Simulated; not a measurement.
# S8Cu4Ga2Ge2, revPBE: a self-consistent calculation at fixed positions

Program: an electronic-structure code (development build), plane waves with its own PAW datasets. The cell is a known structure type with other elements put in, then strained and with its atoms displaced. It was generated, and needn't be a real material.

## Input

Lengths are in Å, energies in eV and positions fractional. Keys for the starting density, mixing and convergence are left out.

```yaml
crystal:
  lattice:
    - [7.693044, 0.206661, -0.115735]
    - [0.176113, 6.441744, 0.070263]
    - [-0.094776, 0.067519, 5.948606]
  atoms:
    - { symbol: S, position: [0.222265, 0.326961, 0.364767] }
    - { symbol: S, position: [0.27667, 0.64178, 0.861912] }
    - { symbol: S, position: [0.771168, 0.327539, 0.337481] }
    - { symbol: S, position: [0.734861, 0.650896, 0.836244] }
    - { symbol: S, position: [0.022008, 0.202038, 0.822265] }
    - { symbol: S, position: [0.503498, 0.787567, 0.329207] }
    - { symbol: Cu, position: [0.265438, 0.322144, 0.003153] }
    - { symbol: Cu, position: [0.260457, 0.691145, 0.508047] }
    - { symbol: Cu, position: [0.729967, 0.316547, 0.994913] }
    - { symbol: Cu, position: [0.763284, 0.663939, 0.522767] }
    - { symbol: S, position: [0.025562, 0.83594, 0.415905] }
    - { symbol: S, position: [0.496033, 0.136604, 0.89769] }
    - { symbol: Ga, position: [0.994248, 0.849636, 0.002352] }
    - { symbol: Ga, position: [0.496669, 0.160637, 0.474846] }
    - { symbol: Ge, position: [0.001234, 0.18557, 0.508851] }
    - { symbol: Ge, position: [0.508969, 0.840905, 0.984595] }
kpoints:
  mp_grid: { grid: [3, 3, 3], shift: [0.5, 0.0, 0.0] }
magnetization:
  spin_polarized: false
scf:
  occupations: { method: fermi_dirac }
  lower_state_search: "off"
hamiltonian:
  pseudopotentials: { kind: paw }
  xc: revpbe
basis:
  ecutwfc: 420
```

## Result

- Free energy: -49923.9994 eV per cell, -3120.2500 eV per atom (its zero depends on the PAW datasets)
- Energy extrapolated to zero smearing: -49923.9282 eV per cell
- Valence electrons: 178
- k-points at the start of the run: 14
- Spin: not polarised

Electrons near each atom are the smooth valence density's integral over a sphere (radii in Å: S 1.32, Cu 1.40, Ga 1.40, Ge 1.40). The spheres may overlap, only waves up to 11 Å⁻¹ are summed, and the values aren't ionic charges.

| Atom | Electrons |
|---|---|
| S 1 | 5.59 |
| S 2 | 5.54 |
| S 3 | 5.66 |
| S 4 | 5.87 |
| S 5 | 5.87 |
| S 6 | 5.61 |
| Cu 7 | 19.03 |
| Cu 8 | 19.12 |
| Cu 9 | 18.89 |
| Cu 10 | 19.11 |
| S 11 | 5.61 |
| S 12 | 5.83 |
| Ga 13 | 11.82 |
| Ga 14 | 11.91 |
| Ge 15 | 14.01 |
| Ge 16 | 13.81 |

Long-wave Fourier components of the smooth valence density, as its integral over the cell times exp(-iG·r), in electrons:

| h k l | d, Å | Re | Im |
|---|---|---|---|
| 1 0 0 | 7.682 | -3.54 | -0.80 |
| 0 1 0 | 6.433 | -7.97 | -2.06 |
| 0 0 1 | 5.945 | -0.35 | 4.12 |
| 1 1 0 | 5.071 | -0.14 | -4.53 |
| 1 -1 0 | 4.804 | -0.17 | 0.31 |
| 1 0 -1 | 4.776 | -8.18 | -0.46 |
| 1 0 1 | 4.631 | -12.3 | 3.85 |
| 0 1 1 | 4.418 | -2.30 | -25.0 |
| 0 1 -1 | 4.316 | 7.15 | -21.1 |
| 1 1 -1 | 3.863 | -4.22 | 8.66 |
| 1 1 1 | 3.853 | 2.98 | 6.17 |
| 2 0 0 | 3.841 | -20.8 | 1.70 |
| 1 -1 -1 | 3.807 | 4.03 | -2.21 |
| 1 -1 1 | 3.670 | 1.36 | 2.76 |

This state isn't known to be the ground state.
